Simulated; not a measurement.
# GeSrP2O8, PBE: a self-consistent calculation at fixed positions

Program: an electronic-structure code (development build), plane waves with its own PAW datasets. The cell matches entry 1563127 of the Crystallography Open Database, at 1.034 times its volume per atom.

## Input

Lengths are in Å, energies in eV and positions fractional. Keys for the starting density, mixing and convergence are left out.

```yaml
crystal:
  lattice:
    - [3.978432, 2.564356, 0.0]
    - [3.978432, -2.564356, 0.0]
    - [0.527158, 0.0, -7.419564]
  atoms:
    - { symbol: Ge, position: [0.0, 0.0, 0.0] }
    - { symbol: Sr, position: [0.0, 0.0, 0.5] }
    - { symbol: P, position: [0.3665, 0.3665, 0.794] }
    - { symbol: P, position: [0.6335, 0.6335, 0.206] }
    - { symbol: O, position: [0.232, 0.232, 0.9533] }
    - { symbol: O, position: [0.768, 0.768, 0.0467] }
    - { symbol: O, position: [0.3095, 0.3095, 0.6023] }
    - { symbol: O, position: [0.6905, 0.6905, 0.3977] }
    - { symbol: O, position: [0.7283, 0.2341, 0.8132] }
    - { symbol: O, position: [0.7659, 0.2717, 0.1868] }
    - { symbol: O, position: [0.2717, 0.7659, 0.1868] }
    - { symbol: O, position: [0.2341, 0.7283, 0.8132] }
kpoints:
  mp_grid: { grid: [4, 4, 3], shift: [0.0, 0.0, 0.0] }
magnetization:
  spin_polarized: false
scf:
  occupations: { method: fermi_dirac }
  lower_state_search: "off"
hamiltonian:
  pseudopotentials: { kind: paw }
  xc: pbe
basis:
  ecutwfc: 420
```

## Result

- Free energy: -13897.9928 eV per cell, -1158.1661 eV per atom (its zero depends on the PAW datasets)
- Energy extrapolated to zero smearing: -13897.9928 eV per cell
- Valence electrons: 82
- k-points at the start of the run: 17
- Spin: not polarised

Electrons near each atom are the smooth valence density's integral over a sphere (radii in Å: Ge 1.40, Sr 1.40, P 1.39, O 0.95). The spheres may overlap, only waves up to 11 Å⁻¹ are summed, and the values aren't ionic charges.

| Atom | Electrons |
|---|---|
| Ge 1 | 14.31 |
| Sr 2 | 7.96 |
| P 3 | 9.48 |
| P 4 | 9.48 |
| O 5 | 5.95 |
| O 6 | 5.95 |
| O 7 | 5.87 |
| O 8 | 5.87 |
| O 9 | 5.91 |
| O 10 | 5.91 |
| O 11 | 5.91 |
| O 12 | 5.91 |

Long-wave Fourier components of the smooth valence density, as the integral over the cell of the density times exp(-iG·r), in electrons:

| h k l | d, Å | Re | Im |
|---|---|---|---|
| 0 0 1 | 7.420 | 17.2 | 0.00 |
| 0 1 0 | 4.308 | 10.8 | 0.00 |
| 1 0 0 | 4.308 | 10.8 | 0.00 |
| 1 1 0 | 3.968 | 18.5 | 0.00 |
| 0 1 1 | 3.789 | 19.7 | 0.00 |
| 1 0 1 | 3.789 | 19.7 | 0.00 |
| 0 0 2 | 3.710 | 9.51 | 0.00 |
| 0 1 -1 | 3.665 | -3.85 | 0.00 |
| 1 0 -1 | 3.665 | -3.85 | 0.00 |
| 1 1 1 | 3.607 | -3.11 | 0.00 |
| 1 1 -1 | 3.401 | 19.6 | 0.00 |
| 0 1 2 | 2.866 | 13.2 | 0.00 |
| 1 0 2 | 2.866 | 13.2 | 0.00 |
| 1 1 2 | 2.811 | -4.44 | 0.00 |

This state isn't known to be the ground state.
